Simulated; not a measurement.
# TiSe2, r2SCANh: a self-consistent calculation at fixed positions

Program: an electronic-structure code (development build), plane waves with its own PAW datasets. The cell is strained, with displaced atoms. It was generated, and needn't be a real material.

## Input

Lengths are in Å, energies in eV and positions fractional. Keys for the starting density, mixing and convergence are left out.

```yaml
crystal:
  lattice:
    - [3.561404, 0.071281, -0.032461]
    - [-1.718971, 2.931642, 0.037667]
    - [-0.055118, 0.042029, 5.987048]
  atoms:
    - { symbol: Ti, position: [0.995037, 0.937068, 0.977729], spin: 1.0 }
    - { symbol: Se, position: [0.38712, 0.736101, 0.246039], spin: 0.0 }
    - { symbol: Se, position: [0.692015, 0.345709, 0.699542], spin: 0.0 }
kpoints:
  mp_grid: { grid: [4, 4, 2], shift: [0, 0, 0] }
magnetization:
  spin_polarized: true
scf:
  occupations: { method: gaussian, width: 0.0234 }
hamiltonian:
  pseudopotentials: { kind: paw }
  xc: r2scanh
basis:
  ecutwfc: 500
```

## Result

The hybrid ran on the mesh above. Its free energy and density were then corrected to a 6×6×3 mesh, by adding the change that an r2SCAN run showed between the two meshes.

- Free energy: -13463.0517 eV per cell, -4487.6839 eV per atom (its zero depends on the PAW datasets)
- Valence electrons: 44
- k-points at the start of the run: 20
- Spin: collinear, with every site's spin moment under 0.01 μB

Electrons near each atom are the smooth valence density's integral over a sphere (radii in Å: Ti 1.40, Se 1.40). The spheres may overlap, only waves up to 11 Å⁻¹ are summed, and the values aren't ionic charges.

| Atom | Electrons |
|---|---|
| Ti 1 | 10.89 |
| Se 2 | 15.10 |
| Se 3 | 15.07 |

Long-wave Fourier components of the smooth valence density, as the integral over the cell of the density times exp(-iG·r), in electrons:

| h k l | d, Å | Re | Im |
|---|---|---|---|
| 0 0 1 | 5.986 | 6.02 | 0.73 |
| 1 0 0 | 3.108 | -5.02 | 3.39 |
| 1 -1 0 | 2.998 | -5.84 | -2.68 |
| 0 0 2 | 2.993 | -12.8 | -5.03 |
| 0 1 0 | 2.965 | -0.48 | 4.65 |
| 1 0 -1 | 2.768 | 23.5 | -8.24 |
| 1 0 1 | 2.749 | -8.36 | 2.31 |
| 1 -1 -1 | 2.706 | -8.83 | -0.82 |
| 0 1 1 | 2.673 | 25.2 | 1.62 |
| 1 -1 1 | 2.656 | 23.8 | 1.75 |
| 0 1 -1 | 2.642 | -9.77 | 9.01 |
| 1 0 -2 | 2.165 | 9.60 | -4.33 |
| 1 0 2 | 2.147 | 17.8 | 2.81 |
| 1 -1 -2 | 2.143 | 16.4 | -7.41 |

This state isn't known to be the ground state.
